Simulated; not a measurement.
# Co5Y, PBE with spin-orbit coupling: a self-consistent calculation at fixed positions

Program: an electronic-structure code (development build), plane waves with its own PAW datasets. The cell matches entry 1524434 of the Crystallography Open Database, at 0.963 times its volume per atom.

## Input

Lengths are in Å, energies in eV and positions fractional. Keys for the starting density, mixing and convergence are left out.

```yaml
crystal:
  lattice:
    - [4.88056029, 0.0, 0.0]
    - [-2.44028014, 4.22669162, 0.0]
    - [0.0, 0.0, 3.92656975]
  atoms:
    - { symbol: Co, position: [0.3333, 0.6667, 0.0], spin: 3, spin_axis: [0.0, 0.0, 1.0] }
    - { symbol: Co, position: [0.6666, 0.3333, 0.0], spin: 3, spin_axis: [0.0, 0.0, 1.0] }
    - { symbol: "Y", position: [0.0, 0.0, 0.0] }
    - { symbol: Co, position: [0.5, 0.0, 0.5], spin: 3, spin_axis: [0.0, 0.0, 1.0] }
    - { symbol: Co, position: [0.5, 0.5, 0.5], spin: 3, spin_axis: [0.0, 0.0, 1.0] }
    - { symbol: Co, position: [0.0, 0.5, 0.5], spin: 3, spin_axis: [0.0, 0.0, 1.0] }
kpoints:
  mp_grid: { grid: [4, 4, 5], shift: [0.0, 0.0, 0.5] }
magnetization:
  noncollinear: true
  spin_orbit: true
scf:
  occupations: { method: fermi_dirac, width: 0.1396 }
hamiltonian:
  pseudopotentials: { kind: paw_fr }
  xc: pbe
basis:
  ecutwfc: 420
```

## Result

- Free energy: -29482.3559 eV per cell, -4913.7260 eV per atom (its zero depends on the PAW datasets)
- Energy extrapolated to zero smearing: -29482.0877 eV per cell
- Valence electrons: 96
- k-points at the start of the run: 30
- Spin: spinor wavefunctions
- Total spin moment of the cell: about (0.0, 0.0, 7.0) μB

Electrons near each atom are the smooth valence density's integral over a sphere (radii in Å: Co 1.39, Y 1.40). The spheres may overlap, only waves up to 11 Å⁻¹ are summed, and the values aren't ionic charges. The spin moments are the program's own, under a smooth weight round each atom that overlaps its neighbours', so an atom can show some of a neighbour's spin and they needn't add up to the total.

| Atom | Electrons | Spin moment (x, y, z), μB |
|---|---|---|
| Co 1 | 17.00 | 0.00, 0.00, 1.46 |
| Co 2 | 17.00 | 0.00, 0.00, 1.46 |
| Y 3 | 9.01 | 0.00, 0.00, -0.15 |
| Co 4 | 17.01 | 0.00, 0.00, 1.49 |
| Co 5 | 17.01 | 0.00, 0.00, 1.49 |
| Co 6 | 17.01 | 0.00, 0.00, 1.49 |

Long-wave Fourier components of the smooth valence density, as its integral over the cell times exp(-iG·r), in electrons:

| h k l | d, Å | Re | Im |
|---|---|---|---|
| 0 1 0 | 4.227 | -21.6 | 0.00 |
| 1 0 0 | 4.227 | -21.6 | 0.00 |
| 1 -1 0 | 4.227 | -21.6 | 0.00 |
| 0 0 1 | 3.927 | -7.21 | 0.00 |
| 0 1 1 | 2.877 | 5.01 | 0.00 |
| 0 1 -1 | 2.877 | 5.01 | 0.00 |
| 1 0 1 | 2.877 | 5.01 | 0.00 |
| 1 0 -1 | 2.877 | 5.01 | 0.00 |
| 1 -1 1 | 2.877 | 5.01 | 0.00 |
| 1 -1 -1 | 2.877 | 5.01 | 0.00 |
| 1 -2 0 | 2.440 | 15.1 | 0.01 |
| 1 1 0 | 2.440 | 15.1 | 0.01 |
| 2 -1 0 | 2.440 | 15.1 | 0.01 |
| 0 2 0 | 2.113 | 23.0 | 0.00 |

This state isn't known to be the ground state.
